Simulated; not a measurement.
# Li2AgPb, r2SCAN: a self-consistent calculation at fixed positions

Program: an electronic-structure code (development build), plane waves with its own PAW datasets. The cell is a crystal's, with a point defect. It was generated, and needn't be a real material.

## Input

Lengths are in Å, energies in eV and positions fractional. Keys for the starting density, mixing and convergence are left out.

```yaml
crystal:
  lattice:
    - [0.043165, 3.333012, 3.326634]
    - [3.234675, 0.00482, 3.364979]
    - [3.154948, 3.291629, 0.084547]
  atoms:
    - { symbol: Li, position: [0.798175, 0.68854, 0.734613] }
    - { symbol: Ag, position: [0.22992, 0.275271, 0.265538] }
    - { symbol: Pb, position: [0.937123, 0.98293, 0.07906] }
    - { symbol: Li, position: [0.484094, 0.519899, 0.456898] }
kpoints:
  mp_grid: { grid: [5, 5, 5], shift: [0.0, 0.0, 0.5] }
magnetization:
  spin_polarized: false
scf:
  occupations: { method: fermi_dirac }
  lower_state_search: "off"
hamiltonian:
  pseudopotentials: { kind: paw }
  xc: r2scan
basis:
  ecutwfc: 500
```

## Result

- Free energy: -19935.7289 eV per cell, -4983.9322 eV per atom (its zero depends on the PAW datasets)
- Energy extrapolated to zero smearing: -19935.7140 eV per cell
- Valence electrons: 39
- k-points at the start of the run: 63
- Spin: not polarised

Electrons near each atom are the smooth valence density's integral over a sphere (radii in Å: Li 1.40, Ag 1.40, Pb 1.40). The spheres may overlap, only waves up to 11 Å⁻¹ are summed, and the values aren't ionic charges.

| Atom | Electrons |
|---|---|
| Li 1 | 2.86 |
| Ag 2 | 18.21 |
| Pb 3 | 12.25 |
| Li 4 | 2.71 |

Long-wave Fourier components of the smooth valence density, as the integral over the cell of the density times exp(-iG·r), in electrons:

| h k l | d, Å | Re | Im |
|---|---|---|---|
| 1 1 1 | 3.815 | 9.58 | 12.0 |
| 0 1 0 | 3.810 | 4.05 | -11.2 |
| 1 0 0 | 3.747 | 8.88 | -9.07 |
| 0 0 1 | 3.685 | 4.37 | -17.1 |
| 1 0 1 | 3.309 | -5.37 | -0.12 |
| 1 1 0 | 3.301 | -6.24 | 4.21 |
| 0 1 1 | 3.171 | -5.15 | -0.30 |
| 2 1 1 | 2.354 | 18.3 | 2.43 |
| 1 2 1 | 2.332 | 17.9 | -1.22 |
| 0 1 -1 | 2.321 | 17.4 | 2.24 |
| 1 -1 0 | 2.303 | 17.4 | 3.63 |
| 1 1 2 | 2.276 | 17.0 | -3.47 |
| 1 0 -1 | 2.245 | 15.6 | 5.24 |
| 2 2 1 | 2.011 | 0.51 | -5.07 |

This state isn't known to be the ground state.
